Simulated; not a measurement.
# Pb4Cl8, PBE: a self-consistent calculation at fixed positions

Program: an electronic-structure code (development build), plane waves with its own PAW datasets. The cell is strained, with displaced atoms. It was generated, and needn't be a real material.

## Input

Lengths are in Å, energies in eV and positions fractional. Keys for the starting density, mixing and convergence are left out.

```yaml
crystal:
  lattice:
    - [8.712206, 0.040883, 0.089017]
    - [0.034445, 7.44489, 0.011673]
    - [0.044607, 0.006943, 4.448067]
  atoms:
    - { symbol: Pb, position: [0.105263, 0.258943, 0.211975] }
    - { symbol: Pb, position: [0.890998, 0.746864, 0.753946] }
    - { symbol: Pb, position: [0.60091, 0.229232, 0.729834] }
    - { symbol: Pb, position: [0.406905, 0.775804, 0.22297] }
    - { symbol: Cl, position: [0.100642, 0.859382, 0.261696] }
    - { symbol: Cl, position: [0.909968, 0.143778, 0.751069] }
    - { symbol: Cl, position: [0.576457, 0.628305, 0.737966] }
    - { symbol: Cl, position: [0.426908, 0.366378, 0.261622] }
    - { symbol: Cl, position: [0.832033, 0.457804, 0.241944] }
    - { symbol: Cl, position: [0.162991, 0.526392, 0.730795] }
    - { symbol: Cl, position: [0.326423, 0.008182, 0.753619] }
    - { symbol: Cl, position: [0.669701, 0.983781, 0.225498] }
kpoints:
  mp_grid: { grid: [2, 3, 4], shift: [0.0, 0.0, 0.5] }
magnetization:
  spin_polarized: false
scf:
  occupations: { method: fermi_dirac }
  lower_state_search: "off"
hamiltonian:
  pseudopotentials: { kind: paw }
  xc: pbe
basis:
  ecutwfc: 420
```

## Result

- Free energy: -56274.4151 eV per cell, -4689.5346 eV per atom (its zero depends on the PAW datasets)
- Energy extrapolated to zero smearing: -56274.4151 eV per cell
- Valence electrons: 112
- k-points at the start of the run: 12
- Spin: not polarised

Electrons near each atom are the smooth valence density's integral over a sphere (radii in Å: Pb 1.40, Cl 1.28). The spheres may overlap, only waves up to 11 Å⁻¹ are summed, and the values aren't ionic charges.

| Atom | Electrons |
|---|---|
| Pb 1 | 11.78 |
| Pb 2 | 11.75 |
| Pb 3 | 11.81 |
| Pb 4 | 11.84 |
| Cl 5 | 6.24 |
| Cl 6 | 6.25 |
| Cl 7 | 6.24 |
| Cl 8 | 6.24 |
| Cl 9 | 6.20 |
| Cl 10 | 6.20 |
| Cl 11 | 6.22 |
| Cl 12 | 6.23 |

Long-wave Fourier components of the smooth valence density, as its integral over the cell times exp(-iG·r), in electrons:

| h k l | d, Å | Re | Im |
|---|---|---|---|
| 1 0 0 | 8.711 | -1.39 | 0.51 |
| 0 1 0 | 7.445 | 2.17 | -0.57 |
| 1 1 0 | 5.685 | -0.15 | -1.26 |
| 1 -1 0 | 5.634 | -2.87 | 0.54 |
| 0 0 1 | 4.447 | 2.49 | 0.36 |
| 2 0 0 | 4.355 | 10.4 | -0.91 |
| 1 0 1 | 3.994 | -13.9 | -0.60 |
| 1 0 -1 | 3.929 | 16.4 | -2.01 |
| 0 1 1 | 3.823 | 0.43 | 0.23 |
| 0 1 -1 | 3.813 | 2.33 | 0.47 |
| 2 1 0 | 3.775 | -21.4 | 0.54 |
| 2 -1 0 | 3.744 | 18.3 | 0.69 |
| 0 2 0 | 3.722 | -20.4 | 2.47 |
| 1 1 1 | 3.530 | -20.4 | -3.71 |

This state isn't known to be the ground state.
